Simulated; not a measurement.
# Se4Nb2Na2, r2SCAN: a self-consistent calculation at fixed positions

Program: an electronic-structure code (development build), plane waves with its own PAW datasets. The cell is strained, with displaced atoms. It was generated, and needn't be a real material.

## Input

Lengths are in Å, energies in eV and positions fractional. Keys for the starting density, mixing and convergence are left out.

```yaml
crystal:
  lattice:
    - [1.629072, 3.061068, -0.103597]
    - [-1.697947, 3.100833, 0.067985]
    - [-0.758496, -0.090892, 15.18189]
  atoms:
    - { symbol: Se, position: [0.359808, 0.333796, 0.141281] }
    - { symbol: Se, position: [0.616783, 0.658925, 0.64267] }
    - { symbol: Se, position: [0.274059, 0.410613, 0.347062] }
    - { symbol: Se, position: [0.642259, 0.642475, 0.857902] }
    - { symbol: Nb, position: [0.966626, 0.00884, 0.24169] }
    - { symbol: Nb, position: [0.037967, 0.993852, 0.741707] }
    - { symbol: Na, position: [0.976943, 0.985792, 0.997708] }
    - { symbol: Na, position: [0.017556, 0.961591, 0.516395] }
kpoints:
  mp_grid: { grid: [6, 6, 2], shift: [0.0, 0.5, 0.0] }
magnetization:
  spin_polarized: false
scf:
  occupations: { method: methfessel_paxton, width: 0.0514 }
  lower_state_search: "off"
hamiltonian:
  pseudopotentials: { kind: paw }
  xc: r2scan
basis:
  ecutwfc: 500
```

## Result

- Free energy: -34022.8822 eV per cell, -4252.8603 eV per atom (its zero depends on the PAW datasets)
- Energy extrapolated to zero smearing: -34022.8822 eV per cell
- Valence electrons: 108
- k-points at the start of the run: 36
- Spin: not polarised

Electrons near each atom are the smooth valence density's integral over a sphere (radii in Å: Se 1.40, Nb 1.40, Na 1.40). The spheres may overlap, only waves up to 11 Å⁻¹ are summed, and the values aren't ionic charges.

| Atom | Electrons |
|---|---|
| Se 1 | 15.55 |
| Se 2 | 15.57 |
| Se 3 | 15.38 |
| Se 4 | 15.31 |
| Nb 5 | 11.77 |
| Nb 6 | 11.62 |
| Na 7 | 8.33 |
| Na 8 | 8.38 |

Long-wave Fourier components of the smooth valence density, as the integral over the cell of the density times exp(-iG·r), in electrons:

| h k l | d, Å | Re | Im |
|---|---|---|---|
| 0 0 1 | 15.122 | 1.02 | 0.45 |
| 0 0 2 | 7.561 | -21.1 | -4.43 |
| 0 0 3 | 5.041 | 1.53 | 5.00 |
| 0 0 4 | 3.780 | -13.3 | -1.93 |
| 1 1 0 | 3.080 | 14.5 | 0.93 |
| 1 1 -1 | 3.026 | -35.8 | -2.39 |
| 0 0 5 | 3.024 | -3.31 | 3.89 |
| 1 1 1 | 3.010 | 34.9 | 5.64 |
| 0 1 0 | 2.948 | -0.93 | 4.48 |
| 0 1 1 | 2.940 | -25.0 | -1.42 |
| 1 0 0 | 2.889 | 2.61 | -3.27 |
| 1 0 -1 | 2.889 | 21.5 | 7.55 |
| 1 1 -2 | 2.866 | 2.52 | 5.23 |
| 0 1 -1 | 2.849 | 27.1 | -6.52 |

This state isn't known to be the ground state.
